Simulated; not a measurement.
# Cl2O8Fe4As2, PBE: a self-consistent calculation at fixed positions

Program: an electronic-structure code (development build), plane waves with its own PAW datasets. The cell is a known structure type with other elements put in, at an estimated volume. It was generated, and needn't be a real material.

## Input

Lengths are in Å, energies in eV and positions fractional. Keys for the starting density, mixing and convergence are left out.

```yaml
crystal:
  lattice:
    - [6.91607194, 0.0, 0.0]
    - [0.0, 6.62643613, 0.0]
    - [-0.09688743, 0.0, 4.95605881]
  atoms:
    - { symbol: Cl, position: [0.2426, 0.25, 0.8376] }
    - { symbol: Cl, position: [0.7574, 0.75, 0.1624] }
    - { symbol: O, position: [0.199, 0.5454, 0.3062] }
    - { symbol: O, position: [0.801, 0.0454, 0.6938] }
    - { symbol: O, position: [0.801, 0.4546, 0.6938] }
    - { symbol: O, position: [0.199, 0.9546, 0.3062] }
    - { symbol: Fe, position: [0.0, 0.0, 0.0] }
    - { symbol: Fe, position: [0.0, 0.5, 0.0] }
    - { symbol: O, position: [0.4496, 0.75, 0.6697] }
    - { symbol: O, position: [0.5504, 0.25, 0.3303] }
    - { symbol: O, position: [0.0636, 0.75, 0.7582] }
    - { symbol: O, position: [0.9364, 0.25, 0.2418] }
    - { symbol: Fe, position: [0.2735, 0.25, 0.3538] }
    - { symbol: Fe, position: [0.7265, 0.75, 0.6462] }
    - { symbol: As, position: [0.2471, 0.75, 0.5085] }
    - { symbol: As, position: [0.7529, 0.25, 0.4915] }
kpoints:
  mp_grid: { grid: [3, 3, 4], shift: [0.5, 0.0, 0.0] }
magnetization:
  spin_polarized: true
scf:
  occupations: { method: cold, width: 0.1555 }
hamiltonian:
  pseudopotentials: { kind: paw }
  xc: pbe
basis:
  ecutwfc: 420
```

## Result

- Free energy: -34328.8318 eV per cell, -2145.5520 eV per atom (its zero depends on the PAW datasets)
- Energy extrapolated to zero smearing: -34328.8295 eV per cell
- Valence electrons: 156
- k-points at the start of the run: 14
- Spin: collinear
- Total spin moment of the cell: about 16.0 μB

Electrons near each atom are the smooth valence density's integral over a sphere (radii in Å: Cl 1.28, O 0.95, Fe 1.40, As 1.40). The spheres may overlap, only waves up to 11 Å⁻¹ are summed, and the values aren't ionic charges. The spin moments are the program's own, from other spheres that don't overlap.

| Atom | Electrons | Spin moment, μB |
|---|---|---|
| Cl 1 | 6.32 | 0.15 |
| Cl 2 | 6.32 | 0.15 |
| O 3 | 5.80 | 0.10 |
| O 4 | 5.80 | 0.10 |
| O 5 | 5.80 | 0.10 |
| O 6 | 5.80 | 0.10 |
| Fe 7 | 15.46 | 3.32 |
| Fe 8 | 15.46 | 3.32 |
| O 9 | 5.89 | 0.07 |
| O 10 | 5.89 | 0.07 |
| O 11 | 5.74 | 0.12 |
| O 12 | 5.74 | 0.12 |
| Fe 13 | 15.54 | 3.23 |
| Fe 14 | 15.54 | 3.23 |
| As 15 | 16.67 | 0.01 |
| As 16 | 16.67 | 0.01 |

Long-wave Fourier components of the smooth valence density, as its integral over the cell times exp(-iG·r), in electrons:

| h k l | d, Å | Re | Im |
|---|---|---|---|
| 1 0 0 | 6.915 | 33.0 | 0.00 |
| 0 0 1 | 4.956 | -20.3 | 0.00 |
| 1 1 0 | 4.784 | 0.22 | 0.00 |
| 1 -1 0 | 4.784 | -0.22 | 0.00 |
| 1 0 -1 | 4.066 | 53.3 | 0.00 |
| 1 0 1 | 3.991 | 8.32 | 0.00 |
| 0 1 1 | 3.969 | -27.3 | 0.00 |
| 0 1 -1 | 3.969 | 27.3 | 0.00 |
| 1 1 -1 | 3.466 | -17.9 | 0.00 |
| 1 -1 -1 | 3.466 | 17.9 | 0.00 |
| 2 0 0 | 3.457 | -29.2 | 0.00 |
| 1 1 1 | 3.419 | -9.92 | 0.00 |
| 1 -1 1 | 3.419 | 9.92 | 0.00 |
| 0 2 0 | 3.313 | -31.6 | 0.00 |

This state isn't known to be the ground state.
